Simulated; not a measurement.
# F6FeSn, PBE: a self-consistent calculation at fixed positions

Program: an electronic-structure code (development build), plane waves with its own PAW datasets. The cell is strained, with displaced atoms. It was generated, and needn't be a real material.

## Input

Lengths are in Å, energies in eV and positions fractional. Keys for the starting density, mixing and convergence are left out.

```yaml
crystal:
  lattice:
    - [5.167832, 0.107423, 0.032061]
    - [-2.490885, 4.69479, -0.005866]
    - [-2.524388, 1.539563, 4.618944]
  atoms:
    - { symbol: F, position: [0.394675, 0.976442, 0.263301] }
    - { symbol: F, position: [0.019381, 0.148052, 0.283421] }
    - { symbol: F, position: [0.843853, 0.600922, 0.247489] }
    - { symbol: F, position: [0.576282, 0.029774, 0.760479] }
    - { symbol: F, position: [0.004316, 0.80991, 0.722371] }
    - { symbol: F, position: [0.148695, 0.42699, 0.760655] }
    - { symbol: Fe, position: [0.560944, 0.50872, 0.484602] }
    - { symbol: Sn, position: [0.016224, 0.000307, 0.006682] }
kpoints:
  mp_grid: { grid: [4, 4, 4], shift: [0.5, 0.5, 0.5] }
magnetization:
  spin_polarized: false
scf:
  occupations: { method: fermi_dirac }
  lower_state_search: "off"
hamiltonian:
  pseudopotentials: { kind: paw }
  xc: pbe
basis:
  ecutwfc: 420
```

## Result

- Free energy: -15350.3404 eV per cell, -1918.7925 eV per atom (its zero depends on the PAW datasets)
- Energy extrapolated to zero smearing: -15350.1592 eV per cell
- Valence electrons: 72
- k-points at the start of the run: 32
- Spin: not polarised

Electrons near each atom are the smooth valence density's integral over a sphere (radii in Å: F 0.96, Fe 1.40, Sn 1.40). The spheres may overlap, only waves up to 11 Å⁻¹ are summed, and the values aren't ionic charges.

| Atom | Electrons |
|---|---|
| F 1 | 6.75 |
| F 2 | 6.69 |
| F 3 | 6.71 |
| F 4 | 6.64 |
| F 5 | 6.62 |
| F 6 | 6.67 |
| Fe 7 | 14.60 |
| Sn 8 | 12.85 |

Long-wave Fourier components of the smooth valence density, as its integral over the cell times exp(-iG·r), in electrons:

| h k l | d, Å | Re | Im |
|---|---|---|---|
| 0 0 1 | 4.631 | -4.85 | -1.68 |
| 0 1 0 | 4.485 | 4.93 | 2.15 |
| 1 0 0 | 4.397 | 7.26 | 2.16 |
| 1 -1 -1 | 4.237 | 3.90 | 9.62 |
| 0 1 1 | 3.926 | 18.3 | -2.14 |
| 1 0 -1 | 3.821 | 15.7 | -5.63 |
| 1 -1 0 | 3.769 | 15.4 | -7.52 |
| 0 1 -1 | 2.797 | 18.6 | 0.16 |
| 1 0 1 | 2.793 | 18.6 | -4.05 |
| 1 1 0 | 2.748 | 4.62 | -5.09 |
| 1 -1 -2 | 2.729 | 25.6 | -2.50 |
| 1 -2 -1 | 2.651 | 3.09 | -3.35 |
| 2 -1 -1 | 2.582 | 3.82 | -7.54 |
| 0 1 2 | 2.402 | -5.29 | -1.65 |

This state isn't known to be the ground state.
